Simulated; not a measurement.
# Ce2Sb2, r2SCAN +U: a self-consistent calculation at fixed positions

Program: an electronic-structure code (development build), plane waves with its own PAW datasets. The cell is a known structure type with other elements put in, at an estimated volume. It was generated, and needn't be a real material.

## Input

Lengths are in Å, energies in eV and positions fractional. Keys for the starting density, mixing and convergence are left out.

```yaml
crystal:
  lattice:
    - [6.34467363, 3.17233681, 3.17233681]
    - [3.17233681, 6.34467363, 3.17233681]
    - [3.17233681, 3.17233681, 6.34467363]
  atoms:
    - { symbol: Ce, position: [0.0, 0.0, 0.0], spin: 1.0 }
    - { symbol: Ce, position: [0.5, 0.5, 0.5], spin: -1.0 }
    - { symbol: Sb, position: [0.25, 0.25, 0.25] }
    - { symbol: Sb, position: [0.75, 0.75, 0.75] }
kpoints:
  mp_grid: { grid: [5, 5, 5], shift: [0.5, 0.5, 0.5] }
magnetization:
  spin_polarized: true
scf:
  occupations: { method: fermi_dirac }
hamiltonian:
  pseudopotentials: { kind: paw }
  xc: r2scan
  hubbard:
    projectors: all-electron-ortho-atomic
    sites: [{ species: Ce, l: f, u_eff: 2.9 }]
basis:
  ecutwfc: 500
```

## Result

- Free energy: -26182.7030 eV per cell, -6545.6757 eV per atom (its zero depends on the PAW datasets)
- Energy extrapolated to zero smearing: -26182.6917 eV per cell
- Valence electrons: 54
- k-points at the start of the run: 63 (the crystal's symmetry wasn't imposed)
- Spin: collinear
- Total spin moment of the cell: about 0.0 μB

Electrons near each atom are the smooth valence density's integral over a sphere (radii in Å: Ce 1.40, Sb 1.40). The spheres may overlap, only waves up to 11 Å⁻¹ are summed, and the values aren't ionic charges. The spin moments are the program's own, from other spheres that don't overlap.

| Atom | Electrons | Spin moment, μB |
|---|---|---|
| Ce 1 | 9.28 | 1.02 |
| Ce 2 | 9.28 | -1.02 |
| Sb 3 | 13.35 | 0.00 |
| Sb 4 | 13.35 | 0.00 |

Long-wave Fourier components of the smooth valence density, as its integral over the cell times exp(-iG·r), in electrons:

| h k l | d, Å | Re | Im |
|---|---|---|---|
| 0 1 1 | 3.663 | -8.72 | 0.00 |
| 1 1 0 | 3.663 | -8.72 | 0.00 |
| 1 0 1 | 3.663 | -8.72 | 0.00 |
| 2 2 2 | 3.663 | -8.71 | 0.00 |
| 1 2 1 | 3.172 | 28.6 | 0.00 |
| 1 1 2 | 3.172 | 28.6 | 0.00 |
| 2 1 1 | 3.172 | 28.6 | 0.00 |
| 0 1 -1 | 2.243 | 18.0 | 0.00 |
| 1 0 -1 | 2.243 | 18.0 | 0.00 |
| 1 -1 0 | 2.243 | 18.0 | 0.00 |
| 2 3 3 | 2.243 | 18.0 | 0.00 |
| 3 3 2 | 2.243 | 18.0 | 0.00 |
| 3 2 3 | 2.243 | 18.0 | 0.00 |
| 0 0 2 | 1.913 | -8.34 | 0.00 |

This state isn't known to be the ground state. An open f shell has many self-consistent states, and a run often ends in a higher one.
